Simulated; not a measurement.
# Al2Pr, r2SCAN: a self-consistent calculation at fixed positions

Program: an electronic-structure code (development build), plane waves with its own PAW datasets. The cell is a known structure type with other elements put in, at an estimated volume. It was generated, and needn't be a real material.

## Input

Lengths are in Å, energies in eV and positions fractional. Keys for the starting density, mixing and convergence are left out.

```yaml
crystal:
  lattice:
    - [4.430702, 0.0, 0.0]
    - [-2.215351, 3.837101, 0.0]
    - [0.0, 0.0, 4.202503]
  atoms:
    - { symbol: Al, position: [0.3333, 0.6667, 0.5] }
    - { symbol: Al, position: [0.6666, 0.3333, 0.5] }
    - { symbol: Pr, position: [0.0, 0.0, 0.0] }
kpoints:
  mp_grid: { grid: [5, 5, 4], shift: [0.0, 0.0, 0.5] }
magnetization:
  spin_polarized: false
scf:
  occupations: { method: fermi_dirac, width: 0.0425 }
  lower_state_search: standard
hamiltonian:
  pseudopotentials: { kind: paw }
  xc: r2scan
basis:
  ecutwfc: 500
```

## Result

- Free energy: -8029.3399 eV per cell, -2676.4466 eV per atom (its zero depends on the PAW datasets)
- Energy extrapolated to zero smearing: -8029.2942 eV per cell
- Valence electrons: 19
- k-points at the start of the run: 50 (the crystal's symmetry wasn't imposed)
- Spin: not polarised

Electrons near each atom are the smooth valence density's integral over a sphere (radii in Å: Al 1.40, Pr 1.40). The spheres may overlap, only waves up to 11 Å⁻¹ are summed, and the values aren't ionic charges.

| Atom | Electrons |
|---|---|
| Al 1 | 2.17 |
| Al 2 | 2.17 |
| Pr 3 | 10.33 |

Long-wave Fourier components of the smooth valence density, as its integral over the cell times exp(-iG·r), in electrons:

| h k l | d, Å | Re | Im |
|---|---|---|---|
| 0 0 1 | 4.202 | 5.46 | 0.00 |
| 0 1 0 | 3.837 | 6.26 | 0.00 |
| 1 0 0 | 3.837 | 6.26 | 0.00 |
| 1 -1 0 | 3.837 | 6.26 | 0.00 |
| 0 1 1 | 2.834 | 5.39 | 0.00 |
| 0 1 -1 | 2.834 | 5.40 | 0.00 |
| 1 0 1 | 2.834 | 5.40 | 0.00 |
| 1 0 -1 | 2.834 | 5.39 | 0.00 |
| 1 -1 1 | 2.834 | 5.39 | 0.00 |
| 1 -1 -1 | 2.834 | 5.40 | 0.00 |
| 1 1 0 | 2.215 | 3.02 | 0.00 |
| 1 -2 0 | 2.215 | 3.02 | 0.00 |
| 2 -1 0 | 2.215 | 3.02 | 0.00 |
| 0 0 2 | 2.101 | 2.66 | 0.00 |

This state isn't known to be the ground state.
